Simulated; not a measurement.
# Sb4Se4Zn4, PBE: a self-consistent calculation at fixed positions

Program: an electronic-structure code (development build), plane waves with its own PAW datasets. The cell is a known structure type with other elements put in, then strained and with its atoms displaced. It was generated, and needn't be a real material.

## Input

Lengths are in Å, energies in eV and positions fractional. Keys for the starting density, mixing and convergence are left out.

```yaml
crystal:
  lattice:
    - [7.788811, 7.7e-05, 0.000125]
    - [3.6e-05, 3.69545, 0.000144]
    - [0.00015, 0.000362, 9.32303]
  atoms:
    - { symbol: Sb, position: [0.117746, 0.252555, 0.135708] }
    - { symbol: Sb, position: [0.384292, 0.726865, 0.626748] }
    - { symbol: Sb, position: [0.595486, 0.250407, 0.371506] }
    - { symbol: Sb, position: [0.879111, 0.759424, 0.879558] }
    - { symbol: Se, position: [0.851894, 0.227595, 0.040893] }
    - { symbol: Se, position: [0.658524, 0.75493, 0.549228] }
    - { symbol: Se, position: [0.329546, 0.260341, 0.440666] }
    - { symbol: Se, position: [0.167769, 0.76487, 0.944659] }
    - { symbol: Zn, position: [0.521213, 0.246749, 0.820847] }
    - { symbol: Zn, position: [0.98984, 0.735231, 0.324937] }
    - { symbol: Zn, position: [0.009403, 0.235216, 0.666028] }
    - { symbol: Zn, position: [0.478695, 0.740375, 0.169175] }
kpoints:
  mp_grid: { grid: [3, 5, 2], shift: [0.0, 0.0, 0.0] }
magnetization:
  spin_polarized: false
scf:
  occupations: { method: fermi_dirac, width: 0.1164 }
  lower_state_search: "off"
hamiltonian:
  pseudopotentials: { kind: paw }
  xc: pbe
basis:
  ecutwfc: 420
```

## Result

- Free energy: -61079.7720 eV per cell, -5089.9810 eV per atom (its zero depends on the PAW datasets)
- Energy extrapolated to zero smearing: -61079.6565 eV per cell
- Valence electrons: 172
- k-points at the start of the run: 16
- Spin: not polarised

Electrons near each atom are the smooth valence density's integral over a sphere (radii in Å: Sb 1.40, Se 1.40, Zn 1.40). The spheres may overlap, only waves up to 11 Å⁻¹ are summed, and the values aren't ionic charges.

| Atom | Electrons |
|---|---|
| Sb 1 | 13.44 |
| Sb 2 | 13.43 |
| Sb 3 | 13.58 |
| Sb 4 | 13.52 |
| Se 5 | 15.66 |
| Se 6 | 15.47 |
| Se 7 | 15.57 |
| Se 8 | 15.36 |
| Zn 9 | 11.01 |
| Zn 10 | 11.03 |
| Zn 11 | 10.96 |
| Zn 12 | 11.02 |

Long-wave Fourier components of the smooth valence density, as its integral over the cell times exp(-iG·r), in electrons:

| h k l | d, Å | Re | Im |
|---|---|---|---|
| 0 0 1 | 9.323 | -0.17 | -0.60 |
| 1 0 0 | 7.789 | -0.30 | -2.72 |
| 1 0 1 | 5.977 | 31.7 | 1.05 |
| 1 0 -1 | 5.977 | 39.1 | 1.42 |
| 0 0 2 | 4.662 | 18.2 | 2.04 |
| 1 0 2 | 4.000 | -3.31 | 1.29 |
| 1 0 -2 | 4.000 | 7.12 | 2.61 |
| 2 0 0 | 3.894 | 22.0 | 1.09 |
| 0 1 0 | 3.695 | 0.99 | -0.08 |
| 2 0 1 | 3.594 | -10.1 | 0.30 |
| 2 0 -1 | 3.594 | 7.34 | 5.26 |
| 0 1 1 | 3.436 | -7.26 | 3.06 |
| 0 1 -1 | 3.435 | 15.5 | -0.90 |
| 1 1 0 | 3.339 | 2.72 | 1.51 |

This state isn't known to be the ground state.
